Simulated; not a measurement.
# AsMnF6, r2SCAN +U: a self-consistent calculation at fixed positions

Program: an electronic-structure code (development build), plane waves with its own PAW datasets. The cell is a known structure type with other elements put in, then strained and with its atoms displaced. It was generated, and needn't be a real material.

## Input

Lengths are in Å, energies in eV and positions fractional. Keys for the starting density, mixing and convergence are left out.

```yaml
crystal:
  lattice:
    - [2.700907, 4.676309, -0.008403]
    - [-2.673004, 4.660199, -0.010516]
    - [-0.007461, -3.121683, 4.700265]
  atoms:
    - { symbol: As, position: [0.98116, 0.022464, 0.000577] }
    - { symbol: Mn, position: [0.480903, 0.537663, 0.522129] }
    - { symbol: F, position: [0.399657, 0.907309, 0.301509] }
    - { symbol: F, position: [0.993692, 0.449791, 0.265314] }
    - { symbol: F, position: [0.869844, 0.983607, 0.260982] }
    - { symbol: F, position: [0.60652, 0.24017, 0.816846] }
    - { symbol: F, position: [0.02184, 0.59449, 0.746386] }
    - { symbol: F, position: [0.171813, 0.961344, 0.709487] }
kpoints:
  mp_grid: { grid: [4, 4, 4], shift: [0.5, 0.0, 0.0] }
magnetization:
  spin_polarized: false
scf:
  occupations: { method: fermi_dirac }
  lower_state_search: "off"
hamiltonian:
  pseudopotentials: { kind: paw }
  xc: r2scan
  hubbard:
    projectors: all-electron-ortho-atomic
    sites: [{ species: Mn, l: d, u: 3.28, j: 0.9 }]
basis:
  ecutwfc: 500
```

## Result

- Free energy: -13618.8851 eV per cell, -1702.3606 eV per atom (its zero depends on the PAW datasets)
- Energy extrapolated to zero smearing: -13618.7980 eV per cell
- Valence electrons: 72
- k-points at the start of the run: 32
- Spin: not polarised

Electrons near each atom are the smooth valence density's integral over a sphere (radii in Å: As 1.40, Mn 1.40, F 0.96). The spheres may overlap, only waves up to 11 Å⁻¹ are summed, and the values aren't ionic charges.

| Atom | Electrons |
|---|---|
| As 1 | 14.28 |
| Mn 2 | 13.44 |
| F 3 | 6.63 |
| F 4 | 6.63 |
| F 5 | 6.65 |
| F 6 | 6.71 |
| F 7 | 6.63 |
| F 8 | 6.64 |

Eigenvalues of the Hubbard occupation matrices (for one spin):

- Mn 2 3d: 0.03 0.05 0.63 0.99 1.00

Long-wave Fourier components of the smooth valence density, as its integral over the cell times exp(-iG·r), in electrons:

| h k l | d, Å | Re | Im |
|---|---|---|---|
| 0 0 1 | 4.694 | -2.45 | 1.20 |
| 1 1 -1 | 4.436 | 8.35 | -2.47 |
| 1 0 0 | 4.431 | 9.48 | -1.57 |
| 0 1 0 | 4.408 | 6.68 | 2.19 |
| 1 0 -1 | 3.894 | 16.2 | 9.14 |
| 1 1 0 | 3.884 | 21.3 | -0.15 |
| 0 1 -1 | 3.882 | 17.1 | -2.40 |
| 1 1 -2 | 2.816 | 23.3 | 1.02 |
| 1 0 1 | 2.809 | 20.7 | 3.19 |
| 0 1 1 | 2.802 | 18.3 | -11.8 |
| 2 1 -1 | 2.700 | 8.26 | 3.70 |
| 1 -1 0 | 2.687 | 4.86 | -0.83 |
| 1 2 -1 | 2.686 | 5.25 | -4.37 |
| 1 0 -2 | 2.413 | -5.87 | 3.53 |

This state isn't known to be the ground state.
